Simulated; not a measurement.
# I2Pb2O2, PBE with spin-orbit coupling: a self-consistent calculation at fixed positions

Program: an electronic-structure code (development build), plane waves with its own PAW datasets. The cell is a known structure type with other elements put in, then strained and with its atoms displaced. It was generated, and needn't be a real material.

## Input

Lengths are in Å, energies in eV and positions fractional. Keys for the starting density, mixing and convergence are left out.

```yaml
crystal:
  lattice:
    - [3.967738, 0.042365, 0.160068]
    - [0.042365, 4.025835, -0.054642]
    - [0.367306, -0.125386, 8.958698]
  atoms:
    - { symbol: I, position: [0.220379, 0.317292, 0.639722] }
    - { symbol: I, position: [0.750681, 0.803737, 0.320811] }
    - { symbol: Pb, position: [0.279036, 0.220977, 0.188302] }
    - { symbol: Pb, position: [0.772755, 0.781445, 0.799924] }
    - { symbol: O, position: [0.754116, 0.281523, 0.01375] }
    - { symbol: O, position: [0.303762, 0.737887, 0.979513] }
kpoints:
  mp_grid: { grid: [5, 5, 2], shift: [0.5, 0.0, 0.5] }
magnetization:
  noncollinear: true
  spin_orbit: true
scf:
  occupations: { method: fermi_dirac }
hamiltonian:
  pseudopotentials: { kind: paw_fr }
  xc: pbe
basis:
  ecutwfc: 420
```

## Result

- Free energy: -40052.4377 eV per cell, -6675.4063 eV per atom (its zero depends on the PAW datasets)
- Energy extrapolated to zero smearing: -40052.3340 eV per cell
- Valence electrons: 74
- k-points at the start of the run: 25
- Spin: spinor wavefunctions, with every site's spin moment under 0.01 μB

Electrons near each atom are the smooth valence density's integral over a sphere (radii in Å: I 1.40, Pb 1.40, O 0.95). The spheres may overlap, only waves up to 11 Å⁻¹ are summed, and the values aren't ionic charges.

| Atom | Electrons |
|---|---|
| I 1 | 15.14 |
| I 2 | 15.16 |
| Pb 3 | 11.92 |
| Pb 4 | 11.88 |
| O 5 | 5.37 |
| O 6 | 5.37 |

Long-wave Fourier components of the smooth valence density, as its integral over the cell times exp(-iG·r), in electrons:

| h k l | d, Å | Re | Im |
|---|---|---|---|
| 0 0 1 | 8.934 | 3.51 | -1.54 |
| 0 0 2 | 4.467 | -15.6 | -3.41 |
| 0 1 0 | 4.024 | 1.19 | 0.43 |
| 1 0 0 | 3.957 | 0.45 | 0.55 |
| 1 0 1 | 3.733 | 0.97 | 6.19 |
| 0 1 -1 | 3.709 | 0.38 | 8.59 |
| 0 1 1 | 3.630 | 2.03 | -5.46 |
| 1 0 -1 | 3.513 | -7.14 | -2.00 |
| 1 0 2 | 3.090 | -27.4 | -5.74 |
| 0 1 -2 | 3.034 | 23.2 | -11.8 |
| 0 0 3 | 2.978 | 14.2 | 6.36 |
| 0 1 2 | 2.948 | -31.8 | 1.70 |
| 1 1 0 | 2.854 | -24.0 | 5.84 |
| 1 0 -2 | 2.849 | 22.4 | -4.03 |

A later search on this cell and these settings reached a state 23 meV per atom lower, so the state above isn't the ground state.
